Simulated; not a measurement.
# Nd2NO3Al, PBE: a self-consistent calculation at fixed positions

Program: an electronic-structure code (development build), plane waves with its own PAW datasets. The cell is strained, with displaced atoms. It was generated, and needn't be a real material.

## Input

Lengths are in Å, energies in eV and positions fractional. Keys for the starting density, mixing and convergence are left out.

```yaml
crystal:
  lattice:
    - [-0.042019, 3.666243, -0.002545]
    - [3.687779, -0.042019, 0.000376]
    - [1.822245, 1.816416, -6.100689]
  atoms:
    - { symbol: Nd, position: [0.670818, 0.649119, 0.697544] }
    - { symbol: "N", position: [0.161459, 0.155599, 0.644402] }
    - { symbol: O, position: [0.527495, 0.026418, 0.992161] }
    - { symbol: O, position: [0.992713, 0.509266, 0.983435] }
    - { symbol: Al, position: [0.013021, 0.979082, 0.98693] }
    - { symbol: O, position: [0.837447, 0.828775, 0.316496] }
    - { symbol: Nd, position: [0.386067, 0.37209, 0.256376] }
kpoints:
  mp_grid: { grid: [5, 5, 3], shift: [0.0, 0.5, 0.5] }
magnetization:
  spin_polarized: false
scf:
  occupations: { method: fermi_dirac }
  lower_state_search: "off"
hamiltonian:
  pseudopotentials: { kind: paw }
  xc: pbe
basis:
  ecutwfc: 420
```

## Result

- Free energy: -17293.4333 eV per cell, -2470.4905 eV per atom (its zero depends on the PAW datasets)
- Energy extrapolated to zero smearing: -17292.9177 eV per cell
- Valence electrons: 54
- k-points at the start of the run: 38
- Spin: not polarised

Electrons near each atom are the smooth valence density's integral over a sphere (radii in Å: Nd 1.40, N 1.02, O 0.95, Al 1.40). The spheres may overlap, only waves up to 11 Å⁻¹ are summed, and the values aren't ionic charges.

| Atom | Electrons |
|---|---|
| Nd 1 | 11.63 |
| N 2 | 4.82 |
| O 3 | 5.88 |
| O 4 | 5.89 |
| Al 5 | 4.31 |
| O 6 | 5.69 |
| Nd 7 | 11.67 |

Long-wave Fourier components of the smooth valence density, as its integral over the cell times exp(-iG·r), in electrons:

| h k l | d, Å | Re | Im |
|---|---|---|---|
| 0 0 1 | 6.100 | 3.89 | -1.01 |
| 0 1 0 | 3.530 | -4.84 | 1.32 |
| 0 1 1 | 3.529 | -4.95 | -1.49 |
| 1 0 1 | 3.512 | -5.29 | 1.39 |
| 1 0 0 | 3.509 | -4.14 | 3.58 |
| 0 0 2 | 3.050 | -6.34 | -2.21 |
| 0 1 -1 | 2.732 | 2.65 | -1.75 |
| 0 1 2 | 2.731 | 3.07 | -0.68 |
| 1 0 2 | 2.724 | 2.87 | 0.76 |
| 1 0 -1 | 2.721 | 2.63 | -1.67 |
| 1 -1 0 | 2.630 | 10.1 | -2.02 |
| 1 1 1 | 2.570 | 9.71 | 0.97 |
| 1 -1 1 | 2.416 | -12.3 | -2.20 |
| 1 -1 -1 | 2.414 | -12.6 | 2.10 |

This state isn't known to be the ground state.
